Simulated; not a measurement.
# In4, r2SCAN: a self-consistent calculation at fixed positions

Program: an electronic-structure code (development build), plane waves with its own PAW datasets. The cell is a known structure type with other elements put in, then strained and with its atoms displaced. It was generated, and needn't be a real material.

## Input

Lengths are in Å, energies in eV and positions fractional. Keys for the starting density, mixing and convergence are left out.

```yaml
crystal:
  lattice:
    - [4.998258, 0.110438, -0.046443]
    - [0.068356, 3.137245, 0.00532]
    - [-0.050322, 0.009314, 5.354429]
  atoms:
    - { symbol: In, position: [0.994979, 0.076298, 0.925343] }
    - { symbol: In, position: [0.470888, 0.423191, 0.180934] }
    - { symbol: In, position: [0.064173, 0.446972, 0.503498] }
    - { symbol: In, position: [0.573319, 0.039081, 0.585805] }
kpoints:
  mp_grid: { grid: [4, 6, 4], shift: [0.0, 0.5, 0.5] }
magnetization:
  spin_polarized: false
scf:
  occupations: { method: fermi_dirac }
  lower_state_search: "off"
hamiltonian:
  pseudopotentials: { kind: paw }
  xc: r2scan
basis:
  ecutwfc: 500
```

## Result

- Free energy: -22444.5411 eV per cell, -5611.1353 eV per atom (its zero depends on the PAW datasets)
- Energy extrapolated to zero smearing: -22444.5099 eV per cell
- Valence electrons: 52
- k-points at the start of the run: 48
- Spin: not polarised

Electrons near each atom are the smooth valence density's integral over a sphere (radii in Å: In 1.40). The spheres may overlap, only waves up to 11 Å⁻¹ are summed, and the values aren't ionic charges.

| Atom | Electrons |
|---|---|
| In 1 | 11.63 |
| In 2 | 11.68 |
| In 3 | 11.75 |
| In 4 | 11.76 |

Long-wave Fourier components of the smooth valence density, as its integral over the cell times exp(-iG·r), in electrons:

| h k l | d, Å | Re | Im |
|---|---|---|---|
| 0 0 1 | 5.354 | -5.81 | 0.85 |
| 1 0 0 | 4.994 | 0.41 | -1.02 |
| 1 0 -1 | 3.687 | 6.43 | -8.34 |
| 1 0 1 | 3.618 | -0.64 | 7.59 |
| 0 1 0 | 3.135 | 0.21 | -11.7 |
| 0 1 1 | 2.710 | 3.10 | 11.1 |
| 1 1 0 | 2.709 | -0.51 | 6.23 |
| 0 1 -1 | 2.700 | 4.18 | -12.0 |
| 0 0 2 | 2.677 | 9.57 | -5.94 |
| 1 -1 0 | 2.604 | 0.71 | 7.13 |
| 2 0 0 | 2.497 | 20.3 | -6.91 |
| 1 1 -1 | 2.424 | 14.3 | -0.23 |
| 1 1 1 | 2.411 | 19.4 | -8.90 |
| 1 0 -2 | 2.378 | 8.94 | -13.9 |

This state isn't known to be the ground state.
